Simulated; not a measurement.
# Ce4V2, r2SCAN: a self-consistent calculation at fixed positions

Program: an electronic-structure code (development build), plane waves with its own PAW datasets. The cell is a known structure type with other elements put in, at an estimated volume. It was generated, and needn't be a real material.

## Input

Lengths are in Å, energies in eV and positions fractional. Keys for the starting density, mixing and convergence are left out.

```yaml
crystal:
  lattice:
    - [2.56177352, 4.43712212, 0.0]
    - [-2.56177352, 4.43712212, 0.0]
    - [0.0, 0.0, 6.4293229]
  atoms:
    - { symbol: Ce, position: [0.0, 0.0, 0.0], spin: 1.0 }
    - { symbol: Ce, position: [0.0, 0.0, 0.5], spin: -1.0 }
    - { symbol: Ce, position: [0.3333, 0.3334, 0.75], spin: 1.0 }
    - { symbol: Ce, position: [0.6666, 0.6667, 0.25], spin: -1.0 }
    - { symbol: V, position: [0.3333, 0.3334, 0.25], spin: 2.0 }
    - { symbol: V, position: [0.6666, 0.6667, 0.75], spin: -2.0 }
kpoints:
  mp_grid: { grid: [4, 4, 3], shift: [0.0, 0.0, 0.5] }
magnetization:
  spin_polarized: true
scf:
  occupations: { method: fermi_dirac }
hamiltonian:
  pseudopotentials: { kind: paw }
  xc: r2scan
basis:
  ecutwfc: 500
```

## Result

- Free energy: -32190.9972 eV per cell, -5365.1662 eV per atom (its zero depends on the PAW datasets)
- Energy extrapolated to zero smearing: -32190.7554 eV per cell
- Valence electrons: 74
- k-points at the start of the run: 26
- Spin: collinear
- Total spin moment of the cell: about 1.9 μB

Electrons near each atom are the smooth valence density's integral over a sphere (radii in Å: Ce 1.40, V 1.40). The spheres may overlap, only waves up to 11 Å⁻¹ are summed, and the values aren't ionic charges. The spin moments are the program's own, from other spheres that don't overlap.

| Atom | Electrons | Spin moment, μB |
|---|---|---|
| Ce 1 | 9.52 | -0.99 |
| Ce 2 | 9.52 | -0.99 |
| Ce 3 | 9.53 | -0.50 |
| Ce 4 | 9.53 | -0.50 |
| V 5 | 12.03 | 2.52 |
| V 6 | 12.03 | 2.52 |

Long-wave Fourier components of the smooth valence density, as its integral over the cell times exp(-iG·r), in electrons:

| h k l | d, Å | Re | Im |
|---|---|---|---|
| 1 1 0 | 4.437 | -2.92 | 0.00 |
| 0 1 0 | 4.437 | -2.93 | 0.01 |
| 1 0 0 | 4.437 | -2.93 | -0.01 |
| 1 1 1 | 3.652 | 5.92 | 0.00 |
| 1 1 -1 | 3.652 | -5.92 | 0.00 |
| 0 1 1 | 3.652 | -5.92 | 0.00 |
| 0 1 -1 | 3.652 | 5.92 | 0.00 |
| 1 0 1 | 3.652 | -5.92 | 0.00 |
| 1 0 -1 | 3.652 | 5.92 | 0.00 |
| 0 0 2 | 3.215 | -17.6 | 0.00 |
| 1 1 2 | 2.603 | 17.6 | 0.00 |
| 1 1 -2 | 2.603 | 17.6 | 0.00 |
| 0 1 2 | 2.603 | 17.6 | 0.00 |
| 0 1 -2 | 2.603 | 17.6 | 0.00 |

This state isn't known to be the ground state. An open f shell has many self-consistent states, and a run often ends in a higher one.
